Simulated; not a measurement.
# Ni4CoGe2S7, r2SCAN: a self-consistent calculation at fixed positions

Program: an electronic-structure code (development build), plane waves with its own PAW datasets. The cell is a slab in vacuum. It was generated, and needn't be a real material.

## Input

Lengths are in Å, energies in eV and positions fractional. Keys for the starting density, mixing and convergence are left out.

```yaml
crystal:
  lattice:
    - [10.013921, 0.0, 0.0]
    - [-0.845671, -8.394972, 0.0]
    - [0.0, 0.0, 12.186072]
  atoms:
    - { symbol: Ni, position: [0.879635, 0.071746, 0.100682] }
    - { symbol: Ni, position: [0.502218, 0.97658, 0.131954] }
    - { symbol: Ni, position: [0.614174, 0.381995, 0.000514] }
    - { symbol: Ni, position: [0.775939, 0.672687, 0.200457] }
    - { symbol: Co, position: [0.414962, 0.527255, 0.234711] }
    - { symbol: Ge, position: [0.237064, 0.216536, 0.069488] }
    - { symbol: Ge, position: [0.161148, 0.806499, 0.181848] }
    - { symbol: S, position: [0.080323, 0.987061, 0.048156] }
    - { symbol: S, position: [0.273343, 0.324333, 0.235184] }
    - { symbol: S, position: [0.354682, 0.744917, 0.129981] }
    - { symbol: S, position: [0.442255, 0.151686, 0.019368] }
    - { symbol: S, position: [0.712467, 0.878484, 0.091154] }
    - { symbol: S, position: [0.629485, 0.463485, 0.186065] }
    - { symbol: S, position: [0.999478, 0.592483, 0.150359] }
kpoints:
  mp_grid: { grid: [2, 2, 1], shift: [0.5, 0.5, 0.0] }
magnetization:
  spin_polarized: false
scf:
  occupations: { method: gaussian, width: 0.0117 }
  lower_state_search: "off"
hamiltonian:
  pseudopotentials: { kind: paw }
  xc: r2scan
basis:
  ecutwfc: 500
```

## Result

- Free energy: -43451.2981 eV per cell, -3103.6642 eV per atom (its zero depends on the PAW datasets)
- Energy extrapolated to zero smearing: -43451.2981 eV per cell
- Valence electrons: 159
- k-points at the start of the run: 2
- Spin: not polarised

Electrons near each atom are the smooth valence density's integral over a sphere (radii in Å: Ni 1.38, Co 1.39, Ge 1.40, S 1.32). The spheres may overlap, only waves up to 11 Å⁻¹ are summed, and the values aren't ionic charges.

| Atom | Electrons |
|---|---|
| Ni 1 | 17.28 |
| Ni 2 | 17.46 |
| Ni 3 | 17.04 |
| Ni 4 | 17.36 |
| Co 5 | 16.49 |
| Ge 6 | 12.98 |
| Ge 7 | 12.98 |
| S 8 | 5.27 |
| S 9 | 5.37 |
| S 10 | 5.39 |
| S 11 | 5.38 |
| S 12 | 5.24 |
| S 13 | 5.26 |
| S 14 | 5.15 |

Long-wave Fourier components of the smooth valence density, as its integral over the cell times exp(-iG·r), in electrons:

| h k l | d, Å | Re | Im |
|---|---|---|---|
| 0 0 1 | 12.186 | 94.6 | -100 |
| 1 0 0 | 9.963 | -25.1 | 2.71 |
| 0 1 0 | 8.395 | 3.18 | 3.02 |
| 1 0 1 | 7.713 | -16.5 | 18.9 |
| 1 0 -1 | 7.713 | -10.0 | -4.68 |
| 0 1 1 | 6.913 | 39.3 | -9.91 |
| 0 1 -1 | 6.913 | -4.13 | -16.9 |
| 1 -1 0 | 6.763 | 26.3 | -15.6 |
| 1 1 0 | 6.125 | 10.9 | 6.01 |
| 0 0 2 | 6.093 | -7.99 | -86.7 |
| 1 -1 1 | 5.913 | 10.4 | -31.5 |
| 1 -1 -1 | 5.913 | 9.43 | 2.92 |
| 1 1 1 | 5.472 | 11.3 | 0.92 |
| 1 1 -1 | 5.472 | 2.99 | 2.37 |

This state isn't known to be the ground state.
